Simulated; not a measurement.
# FeO3Ba, a composed functional: a self-consistent calculation at fixed positions

Program: an electronic-structure code (development build), plane waves with its own PAW datasets. The cell is strained, with displaced atoms. It was generated, and needn't be a real material.

## Input

Lengths are in Å, energies in eV and positions fractional. Keys for the starting density, mixing and convergence are left out.

```yaml
crystal:
  lattice:
    - [4.011642, 0.021057, -0.022615]
    - [0.021057, 4.002766, -0.018325]
    - [-0.022615, -0.018325, 3.97429]
  atoms:
    - { symbol: Fe, position: [0.502789, 0.503181, 0.482651] }
    - { symbol: O, position: [0.50338, 0.505183, 0.979501] }
    - { symbol: O, position: [0.974742, 0.487002, 0.511092] }
    - { symbol: O, position: [0.506103, 0.007301, 0.473968] }
    - { symbol: Ba, position: [0.003038, 0.022422, 0.006012] }
kpoints:
  mp_grid: { grid: [5, 5, 5], shift: [0.0, 0.5, 0.0] }
magnetization:
  spin_polarized: false
scf:
  occupations: { method: fermi_dirac }
  lower_state_search: "off"
hamiltonian:
  pseudopotentials: { kind: paw }
  xc: { exchange: slater, correlation: pbe }
basis:
  ecutwfc: 420
```

## Result

- Free energy: -11751.4143 eV per cell, -2350.2829 eV per atom (its zero depends on the PAW datasets)
- Energy extrapolated to zero smearing: -11751.2841 eV per cell
- Valence electrons: 44
- k-points at the start of the run: 63
- Spin: not polarised

Electrons near each atom are the smooth valence density's integral over a sphere (radii in Å: Fe 1.40, O 0.95, Ba 1.40). The spheres may overlap, only waves up to 11 Å⁻¹ are summed, and the values aren't ionic charges.

| Atom | Electrons |
|---|---|
| Fe 1 | 16.21 |
| O 2 | 5.51 |
| O 3 | 5.52 |
| O 4 | 5.51 |
| Ba 5 | 7.39 |

Long-wave Fourier components of the smooth valence density, as the integral over the cell of the density times exp(-iG·r), in electrons:

| h k l | d, Å | Re | Im |
|---|---|---|---|
| 1 0 0 | 4.011 | -12.7 | 1.24 |
| 0 1 0 | 4.003 | -12.6 | -0.97 |
| 0 0 1 | 3.974 | -12.5 | -1.41 |
| 1 1 0 | 2.848 | 9.77 | -1.79 |
| 1 0 -1 | 2.839 | 9.65 | -2.51 |
| 0 1 -1 | 2.833 | 9.64 | 0.50 |
| 1 -1 0 | 2.819 | 9.57 | 0.07 |
| 1 0 1 | 2.807 | 9.51 | 0.51 |
| 0 1 1 | 2.807 | 9.51 | -0.42 |
| 1 1 -1 | 2.331 | 2.70 | 0.75 |
| 1 -1 -1 | 2.301 | 2.74 | 0.85 |
| 1 1 1 | 2.299 | 2.72 | 0.14 |
| 1 -1 1 | 2.297 | 2.76 | 0.22 |
| 2 0 0 | 2.006 | 17.9 | 0.24 |

This state isn't known to be the ground state. Spin polarisation was switched off, and a magnetic state may lie much lower.
